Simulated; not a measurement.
# K4H4Si4, a composed functional: a self-consistent calculation at fixed positions

Program: an electronic-structure code (development build), plane waves with its own PAW datasets. The cell is a known structure type with other elements put in, then strained and with its atoms displaced. It was generated, and needn't be a real material.

## Input

Lengths are in Å, energies in eV and positions fractional. Keys for the starting density, mixing and convergence are left out.

```yaml
crystal:
  lattice:
    - [6.11149, 0.043077, -0.000844]
    - [0.028766, 4.010295, -0.076226]
    - [-2.782544, -0.159597, 7.53164]
  atoms:
    - { symbol: K, position: [0.762921, 0.269324, 0.050455] }
    - { symbol: K, position: [0.734749, 0.753204, 0.444562] }
    - { symbol: K, position: [0.242185, 0.721759, 0.960471] }
    - { symbol: K, position: [0.265122, 0.239859, 0.557415] }
    - { symbol: H, position: [0.304728, 0.151536, 0.247579] }
    - { symbol: H, position: [0.179945, 0.646973, 0.259978] }
    - { symbol: H, position: [0.686656, 0.867593, 0.765141] }
    - { symbol: H, position: [0.806193, 0.355928, 0.737928] }
    - { symbol: Si, position: [0.454723, 0.253257, 0.212655] }
    - { symbol: Si, position: [0.058388, 0.759633, 0.299442] }
    - { symbol: Si, position: [0.561829, 0.724042, 0.788121] }
    - { symbol: Si, position: [0.943805, 0.236275, 0.713585] }
kpoints:
  mp_grid: { grid: [3, 5, 3], shift: [0.0, 0.0, 0.0] }
magnetization:
  spin_polarized: false
scf:
  occupations: { method: fermi_dirac, width: 0.012 }
  lower_state_search: "off"
hamiltonian:
  pseudopotentials: { kind: paw }
  xc: { exchange: { b88: 0.4, pbe: 0.6 }, correlation: pbe }
basis:
  ecutwfc: 420
```

## Result

- Free energy: -8740.8116 eV per cell, -728.4010 eV per atom (its zero depends on the PAW datasets)
- Energy extrapolated to zero smearing: -8740.8086 eV per cell
- Valence electrons: 56
- k-points at the start of the run: 23
- Spin: not polarised

Electrons near each atom are the smooth valence density's integral over a sphere (radii in Å: K 1.40, H 0.66, Si 1.40). The spheres may overlap, only waves up to 11 Å⁻¹ are summed, and the values aren't ionic charges.

| Atom | Electrons |
|---|---|
| K 1 | 8.10 |
| K 2 | 8.12 |
| K 3 | 8.08 |
| K 4 | 8.11 |
| H 5 | 0.98 |
| H 6 | 1.08 |
| H 7 | 1.05 |
| H 8 | 1.05 |
| Si 9 | 3.77 |
| Si 10 | 3.88 |
| Si 11 | 3.84 |
| Si 12 | 3.83 |

Long-wave Fourier components of the smooth valence density, as its integral over the cell times exp(-iG·r), in electrons:

| h k l | d, Å | Re | Im |
|---|---|---|---|
| 0 0 1 | 7.527 | 0.10 | -0.39 |
| 1 0 0 | 5.732 | -0.42 | 0.23 |
| 1 0 -1 | 5.588 | -2.81 | 0.08 |
| 0 1 0 | 4.008 | -1.39 | -0.09 |
| 1 0 1 | 3.949 | 2.16 | -0.07 |
| 1 0 -2 | 3.809 | 1.13 | -0.63 |
| 0 0 2 | 3.764 | 9.97 | -0.44 |
| 0 1 -1 | 3.594 | -2.97 | 0.02 |
| 0 1 1 | 3.484 | -1.25 | -0.12 |
| 1 1 -1 | 3.301 | 14.5 | 0.56 |
| 1 1 0 | 3.285 | -0.29 | -0.01 |
| 1 -1 0 | 3.284 | -0.32 | 0.17 |
| 1 -1 -1 | 3.214 | -14.0 | 0.13 |
| 2 0 -1 | 3.054 | 0.08 | 0.15 |

This state isn't known to be the ground state.
